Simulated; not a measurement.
# Rb2, r2SCAN: a self-consistent calculation at fixed positions

Program: an electronic-structure code (development build), plane waves with its own PAW datasets. The system is an isolated atom, molecule or cluster in a periodic box.

## Input

Lengths are in Å, energies in eV and positions fractional. Keys for the starting density, mixing and convergence are left out.

```yaml
crystal:
  lattice:
    - [9.243626, 0.0, 0.0]
    - [0.0, 8.810294, 0.0]
    - [0.0, 0.0, 11.593577]
  atoms:
    - { symbol: Rb, position: [0.429594936, 0.465718694, 0.349467938], spin: 1.0 }
    - { symbol: Rb, position: [0.570405064, 0.534281306, 0.650532062], spin: 1.0 }
kpoints:
  mp_grid: { grid: [1, 1, 1], shift: [0.0, 0.0, 0.0] }
magnetization:
  spin_polarized: true
scf:
  occupations: { method: fermi_dirac }
hamiltonian:
  pseudopotentials: { kind: paw }
  xc: r2scan
basis:
  ecutwfc: 500
```

## Result

- Free energy: -6555.1710 eV per cell, -3277.5855 eV per atom (its zero depends on the PAW datasets)
- Energy extrapolated to zero smearing: -6555.1697 eV per cell
- Valence electrons: 18
- k-points at the start of the run: 1
- Spin: collinear, with every site's spin moment under 0.01 μB

Electrons near each atom are the smooth valence density's integral over a sphere (radii in Å: Rb 1.40). The spheres may overlap, only waves up to 11 Å⁻¹ are summed, and the values aren't ionic charges.

| Atom | Electrons |
|---|---|
| Rb 1 | 7.43 |
| Rb 2 | 7.43 |

Long-wave Fourier components of the smooth valence density, as its integral over the cell times exp(-iG·r), in electrons:

| h k l | d, Å | Re | Im |
|---|---|---|---|
| 0 0 1 | 11.594 | -9.87 | 0.00 |
| 1 0 0 | 9.244 | -14.3 | 0.00 |
| 0 1 0 | 8.810 | -15.3 | 0.00 |
| 1 0 1 | 7.228 | 2.92 | 0.00 |
| 1 0 -1 | 7.228 | 13.0 | 0.00 |
| 0 1 1 | 7.015 | 5.98 | 0.00 |
| 0 1 -1 | 7.015 | 11.0 | 0.00 |
| 1 1 0 | 6.378 | 11.3 | 0.00 |
| 1 -1 0 | 6.378 | 13.8 | 0.00 |
| 0 0 2 | 5.797 | -4.05 | 0.00 |
| 1 1 1 | 5.588 | 0.31 | 0.00 |
| 1 1 -1 | 5.588 | -12.9 | 0.00 |
| 1 -1 1 | 5.588 | -5.27 | 0.00 |
| 1 -1 -1 | 5.588 | -10.1 | 0.00 |

This state isn't known to be the ground state.
